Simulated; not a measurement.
# EuGeS4Li2, PBE: a self-consistent calculation at fixed positions

Program: an electronic-structure code (development build), plane waves with its own PAW datasets. The cell is disordered. It was generated, and needn't be a real material.

## Input

Lengths are in Å, energies in eV and positions fractional. Keys for the starting density, mixing and convergence are left out.

```yaml
crystal:
  lattice:
    - [6.300074, 0.22417, 0.341517]
    - [0.042667, 5.805626, -1.186314]
    - [-0.107772, -0.137777, 4.673909]
  atoms:
    - { symbol: Eu, position: [0.106393, 0.47028, 0.839537] }
    - { symbol: Ge, position: [0.766394, 0.377079, 0.331173] }
    - { symbol: S, position: [0.492077, 0.0729, 0.118102] }
    - { symbol: S, position: [0.591304, 0.362508, 0.833056] }
    - { symbol: S, position: [0.447687, 0.914838, 0.581682] }
    - { symbol: S, position: [0.753639, 0.785223, 0.221493] }
    - { symbol: Li, position: [0.838033, 0.982949, 0.7693] }
    - { symbol: Li, position: [0.089252, 0.044413, 0.260362] }
kpoints:
  mp_grid: { grid: [3, 3, 4], shift: [0.5, 0.5, 0.0] }
magnetization:
  spin_polarized: false
scf:
  occupations: { method: fermi_dirac }
  lower_state_search: "off"
hamiltonian:
  pseudopotentials: { kind: paw }
  xc: pbe
basis:
  ecutwfc: 420
```

## Result

- Free energy: -17073.1362 eV per cell, -2134.1420 eV per atom (its zero depends on the PAW datasets)
- Energy extrapolated to zero smearing: -17072.6410 eV per cell
- Valence electrons: 61
- k-points at the start of the run: 19
- Spin: not polarised

Electrons near each atom are the smooth valence density's integral over a sphere (radii in Å: Eu 1.40, Ge 1.40, S 1.32, Li 1.40). The spheres may overlap, only waves up to 11 Å⁻¹ are summed, and the values aren't ionic charges.

| Atom | Electrons |
|---|---|
| Eu 1 | 14.67 |
| Ge 2 | 12.77 |
| S 3 | 5.25 |
| S 4 | 5.26 |
| S 5 | 5.14 |
| S 6 | 5.28 |
| Li 7 | 2.67 |
| Li 8 | 2.63 |

Long-wave Fourier components of the smooth valence density, as its integral over the cell times exp(-iG·r), in electrons:

| h k l | d, Å | Re | Im |
|---|---|---|---|
| 1 0 0 | 6.306 | 2.30 | 10.3 |
| 0 1 0 | 5.764 | -11.4 | -10.3 |
| 0 0 1 | 4.550 | 3.44 | -0.68 |
| 1 1 0 | 4.340 | -7.85 | -2.28 |
| 1 -1 0 | 4.174 | -16.0 | -1.16 |
| 0 1 -1 | 4.054 | -2.15 | 5.52 |
| 1 0 1 | 3.758 | 17.9 | -2.35 |
| 1 0 -1 | 3.624 | -11.3 | -9.84 |
| 1 -1 1 | 3.420 | -11.0 | 2.42 |
| 1 1 -1 | 3.400 | 4.78 | 17.9 |
| 0 1 1 | 3.228 | -5.05 | -5.40 |
| 2 0 0 | 3.153 | -4.01 | -7.94 |
| 1 1 1 | 2.932 | -18.5 | 1.57 |
| 0 2 0 | 2.882 | 12.1 | 15.8 |

This state isn't known to be the ground state.
